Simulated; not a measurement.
# CuGa2Se4, PBE: a self-consistent calculation at fixed positions

Program: an electronic-structure code (development build), plane waves with its own PAW datasets. The cell is a crystal's, with a point defect. It was generated, and needn't be a real material.

## Input

Lengths are in Å, energies in eV and positions fractional. Keys for the starting density, mixing and convergence are left out.

```yaml
crystal:
  lattice:
    - [-0.018234, 5.6771, -0.053431]
    - [5.470908, -0.018234, -0.068483]
    - [2.793527, 2.881854, -5.482635]
  atoms:
    - { symbol: Cu, position: [0.998488, 0.992491, 0.013302] }
    - { symbol: Ga, position: [0.487157, 0.491538, 0.01368] }
    - { symbol: Ga, position: [0.24628, 0.749983, 0.494855] }
    - { symbol: Se, position: [0.377897, 0.374094, 0.750887] }
    - { symbol: Se, position: [0.616797, 0.120717, 0.250692] }
    - { symbol: Se, position: [0.880913, 0.883477, 0.740315] }
    - { symbol: Se, position: [0.113605, 0.619002, 0.258099] }
kpoints:
  mp_grid: { grid: [4, 4, 4], shift: [0.5, 0.5, 0.5] }
magnetization:
  spin_polarized: false
scf:
  occupations: { method: fermi_dirac }
  lower_state_search: "off"
hamiltonian:
  pseudopotentials: { kind: paw }
  xc: pbe
basis:
  ecutwfc: 420
```

## Result

- Free energy: -36070.4547 eV per cell, -5152.9221 eV per atom (its zero depends on the PAW datasets)
- Energy extrapolated to zero smearing: -36070.3786 eV per cell
- Valence electrons: 109
- k-points at the start of the run: 32
- Spin: not polarised

Electrons near each atom are the smooth valence density's integral over a sphere (radii in Å: Cu 1.40, Ga 1.40, Se 1.40). The spheres may overlap, only waves up to 11 Å⁻¹ are summed, and the values aren't ionic charges.

| Atom | Electrons |
|---|---|
| Cu 1 | 18.61 |
| Ga 2 | 12.19 |
| Ga 3 | 12.26 |
| Se 4 | 15.06 |
| Se 5 | 15.12 |
| Se 6 | 15.04 |
| Se 7 | 15.09 |

Long-wave Fourier components of the smooth valence density, as its integral over the cell times exp(-iG·r), in electrons:

| h k l | d, Å | Re | Im |
|---|---|---|---|
| 0 0 1 | 5.420 | 15.6 | -2.75 |
| 1 0 1 | 5.069 | 4.61 | 9.61 |
| 1 0 0 | 4.989 | 6.64 | -11.7 |
| 0 1 1 | 4.933 | 6.59 | -11.6 |
| 0 1 0 | 4.835 | 6.44 | 10.4 |
| 1 -1 0 | 3.952 | 16.0 | -1.41 |
| 1 1 1 | 3.925 | 15.9 | 1.74 |
| 1 1 2 | 3.227 | 34.6 | -46.7 |
| 1 -1 -1 | 3.200 | 34.1 | -43.6 |
| 1 -1 1 | 3.186 | 32.9 | 43.3 |
| 1 1 0 | 3.133 | 32.2 | 46.9 |
| 1 0 2 | 3.075 | 7.74 | -10.8 |
| 0 1 2 | 3.050 | 4.88 | 7.11 |
| 1 0 -1 | 3.022 | 4.46 | 8.61 |

This state isn't known to be the ground state.
